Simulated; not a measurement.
# Br2HgCs2, a composed functional: a self-consistent calculation at fixed positions

Program: an electronic-structure code (development build), plane waves with its own PAW datasets. The cell is a known structure type with other elements put in, at an estimated volume. It was generated, and needn't be a real material.

## Input

Lengths are in Å, energies in eV and positions fractional. Keys for the starting density, mixing and convergence are left out.

```yaml
crystal:
  lattice:
    - [0.0, 4.832943, 0.0]
    - [4.832943, 0.0, 0.0]
    - [2.416471, 2.416471, -8.060459]
  atoms:
    - { symbol: Br, position: [0.136, 0.136, 0.728] }
    - { symbol: Br, position: [0.864, 0.864, 0.272] }
    - { symbol: Hg, position: [0.0, 0.0, 0.0] }
    - { symbol: Cs, position: [0.343, 0.343, 0.314] }
    - { symbol: Cs, position: [0.657, 0.657, 0.686] }
kpoints:
  mp_grid: { grid: [4, 4, 3], shift: [0.0, 0.0, 0.0] }
magnetization:
  spin_polarized: false
scf:
  occupations: { method: fermi_dirac }
  lower_state_search: "off"
hamiltonian:
  pseudopotentials: { kind: paw }
  xc:
    exchange: { pbe: { weight: 1.0, kappa: 0.75, mu: 0.1098 } }
    correlation: lda
basis:
  ecutwfc: 420
```

## Result

- Free energy: -30493.1394 eV per cell, -6098.6279 eV per atom (its zero depends on the PAW datasets)
- Energy extrapolated to zero smearing: -30493.0896 eV per cell
- Valence electrons: 52
- k-points at the start of the run: 17
- Spin: not polarised

Electrons near each atom are the smooth valence density's integral over a sphere (radii in Å: Br 1.40, Hg 1.40, Cs 1.40). The spheres may overlap, only waves up to 11 Å⁻¹ are summed, and the values aren't ionic charges.

| Atom | Electrons |
|---|---|
| Br 1 | 6.48 |
| Br 2 | 6.48 |
| Hg 3 | 19.06 |
| Cs 4 | 6.73 |
| Cs 5 | 6.73 |

Long-wave Fourier components of the smooth valence density, as its integral over the cell times exp(-iG·r), in electrons:

| h k l | d, Å | Re | Im |
|---|---|---|---|
| 0 0 1 | 8.060 | 11.1 | 0.00 |
| 0 1 1 | 4.629 | 16.4 | 0.00 |
| 1 0 1 | 4.629 | 16.4 | 0.00 |
| 0 1 0 | 4.629 | 16.4 | 0.00 |
| 1 0 0 | 4.629 | 16.4 | 0.00 |
| 0 0 2 | 4.030 | 0.50 | 0.00 |
| 0 1 2 | 3.593 | 15.8 | 0.00 |
| 1 0 2 | 3.593 | 15.8 | 0.00 |
| 0 1 -1 | 3.593 | 15.8 | 0.00 |
| 1 0 -1 | 3.593 | 15.8 | 0.00 |
| 1 -1 0 | 3.417 | 28.4 | 0.00 |
| 1 1 1 | 3.417 | 28.4 | 0.00 |
| 1 -1 1 | 3.146 | 9.35 | 0.00 |
| 1 -1 -1 | 3.146 | 9.35 | 0.00 |

This state isn't known to be the ground state.
